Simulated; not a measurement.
# Rb2PbCl6, a composed functional: a self-consistent calculation at fixed positions

Program: an electronic-structure code (development build), plane waves with its own PAW datasets. The cell is strained, with displaced atoms. It was generated, and needn't be a real material.

## Input

Lengths are in Å, energies in eV and positions fractional. Keys for the starting density, mixing and convergence are left out.

```yaml
crystal:
  lattice:
    - [0.011342, 5.123648, 5.139446]
    - [5.303251, -0.01757, 5.168358]
    - [5.190198, 5.039507, 0.095483]
  atoms:
    - { symbol: Rb, position: [0.281855, 0.257976, 0.228631] }
    - { symbol: Rb, position: [0.76951, 0.75292, 0.705265] }
    - { symbol: Pb, position: [0.000904, 0.044064, 0.983114] }
    - { symbol: Cl, position: [0.80663, 0.235283, 0.207435] }
    - { symbol: Cl, position: [0.259179, 0.768187, 0.229605] }
    - { symbol: Cl, position: [0.214706, 0.799058, 0.755715] }
    - { symbol: Cl, position: [0.78136, 0.237153, 0.741424] }
    - { symbol: Cl, position: [0.252954, 0.217462, 0.81121] }
    - { symbol: Cl, position: [0.783847, 0.767308, 0.232943] }
kpoints:
  mp_grid: { grid: [3, 3, 3], shift: [0.0, 0.5, 0.0] }
magnetization:
  spin_polarized: false
scf:
  occupations: { method: fermi_dirac, width: 0.0548 }
  lower_state_search: "off"
hamiltonian:
  pseudopotentials: { kind: paw }
  xc: { exchange: r2scan, correlation: pbe }
basis:
  ecutwfc: 500
```

## Result

- Free energy: -24988.6180 eV per cell, -2776.5131 eV per atom (its zero depends on the PAW datasets)
- Energy extrapolated to zero smearing: -24988.6180 eV per cell
- Valence electrons: 74
- k-points at the start of the run: 14
- Spin: not polarised

Electrons near each atom are the smooth valence density's integral over a sphere (radii in Å: Rb 1.40, Pb 1.40, Cl 1.28). The spheres may overlap, only waves up to 11 Å⁻¹ are summed, and the values aren't ionic charges.

| Atom | Electrons |
|---|---|
| Rb 1 | 7.45 |
| Rb 2 | 7.45 |
| Pb 3 | 12.41 |
| Cl 4 | 6.43 |
| Cl 5 | 6.27 |
| Cl 6 | 6.27 |
| Cl 7 | 6.31 |
| Cl 8 | 6.42 |
| Cl 9 | 6.26 |

Long-wave Fourier components of the smooth valence density, as the integral over the cell of the density times exp(-iG·r), in electrons:

| h k l | d, Å | Re | Im |
|---|---|---|---|
| 0 1 0 | 5.999 | 16.2 | -3.02 |
| 1 1 1 | 5.974 | 14.0 | -1.97 |
| 1 0 0 | 5.957 | 16.2 | -0.55 |
| 0 0 1 | 5.828 | 15.3 | 0.74 |
| 0 1 1 | 5.239 | 9.67 | -4.39 |
| 1 1 0 | 5.105 | 8.75 | -3.26 |
| 1 0 1 | 5.089 | 8.27 | -1.34 |
| 1 2 1 | 3.701 | 9.81 | -1.87 |
| 1 -1 0 | 3.687 | 10.9 | 0.27 |
| 2 1 1 | 3.628 | 9.96 | 0.24 |
| 1 1 2 | 3.615 | 9.01 | -2.13 |
| 1 0 -1 | 3.613 | 10.6 | -5.30 |
| 0 1 -1 | 3.580 | 9.76 | -8.16 |
| 0 2 1 | 3.178 | 5.63 | -2.81 |

This state isn't known to be the ground state.
